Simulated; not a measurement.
# Ru4F8, r2SCAN: a self-consistent calculation at fixed positions

Program: an electronic-structure code (development build), plane waves with its own PAW datasets. The cell is a known structure type with other elements put in, at an estimated volume. It was generated, and needn't be a real material.

## Input

Lengths are in Å, energies in eV and positions fractional. Keys for the starting density, mixing and convergence are left out.

```yaml
crystal:
  lattice:
    - [5.17978281, 0.0, 0.0]
    - [0.0, 5.17978281, 0.0]
    - [0.0, 0.0, 5.17978281]
  atoms:
    - { symbol: Ru, position: [0.0, 0.0, 0.0] }
    - { symbol: Ru, position: [0.5, 0.0, 0.5] }
    - { symbol: Ru, position: [0.5, 0.5, 0.0] }
    - { symbol: Ru, position: [0.0, 0.5, 0.5] }
    - { symbol: F, position: [0.35115, 0.35115, 0.35115] }
    - { symbol: F, position: [0.14885, 0.64885, 0.85115] }
    - { symbol: F, position: [0.85115, 0.14885, 0.64885] }
    - { symbol: F, position: [0.64885, 0.85115, 0.14885] }
    - { symbol: F, position: [0.64885, 0.64885, 0.64885] }
    - { symbol: F, position: [0.85115, 0.35115, 0.14885] }
    - { symbol: F, position: [0.14885, 0.85115, 0.35115] }
    - { symbol: F, position: [0.35115, 0.14885, 0.85115] }
kpoints:
  mp_grid: { grid: [4, 4, 4], shift: [0.5, 0.5, 0.5] }
magnetization:
  spin_polarized: false
scf:
  occupations: { method: fermi_dirac }
  lower_state_search: "off"
hamiltonian:
  pseudopotentials: { kind: paw }
  xc: r2scan
basis:
  ecutwfc: 500
```

## Result

- Free energy: -30033.3006 eV per cell, -2502.7751 eV per atom (its zero depends on the PAW datasets)
- Energy extrapolated to zero smearing: -30033.2967 eV per cell
- Valence electrons: 120
- k-points at the start of the run: 4
- Spin: not polarised

Electrons near each atom are the smooth valence density's integral over a sphere (radii in Å: Ru 1.40, F 0.96). The spheres may overlap, only waves up to 11 Å⁻¹ are summed, and the values aren't ionic charges.

| Atom | Electrons |
|---|---|
| Ru 1 | 14.95 |
| Ru 2 | 14.95 |
| Ru 3 | 14.95 |
| Ru 4 | 14.95 |
| F 5 | 6.75 |
| F 6 | 6.75 |
| F 7 | 6.75 |
| F 8 | 6.75 |
| F 9 | 6.75 |
| F 10 | 6.75 |
| F 11 | 6.75 |
| F 12 | 6.75 |

Long-wave Fourier components of the smooth valence density, as its integral over the cell times exp(-iG·r), in electrons:

| h k l | d, Å | Re | Im |
|---|---|---|---|
| 1 1 1 | 2.990 | 29.2 | 0.00 |
| 1 1 -1 | 2.990 | 29.2 | 0.00 |
| 1 -1 1 | 2.990 | 29.2 | 0.00 |
| 1 -1 -1 | 2.990 | 29.2 | 0.00 |
| 0 0 2 | 2.590 | 21.6 | 0.00 |
| 0 2 0 | 2.590 | 21.6 | 0.00 |
| 2 0 0 | 2.590 | 21.6 | 0.00 |
| 0 2 1 | 2.317 | 27.8 | 0.00 |
| 0 2 -1 | 2.317 | -27.8 | 0.00 |
| 1 0 2 | 2.317 | 27.8 | 0.00 |
| 1 0 -2 | 2.317 | -27.8 | 0.00 |
| 2 1 0 | 2.317 | 27.8 | 0.00 |
| 2 -1 0 | 2.317 | -27.8 | 0.00 |
| 1 1 2 | 2.115 | -15.4 | 0.00 |

This state isn't known to be the ground state.
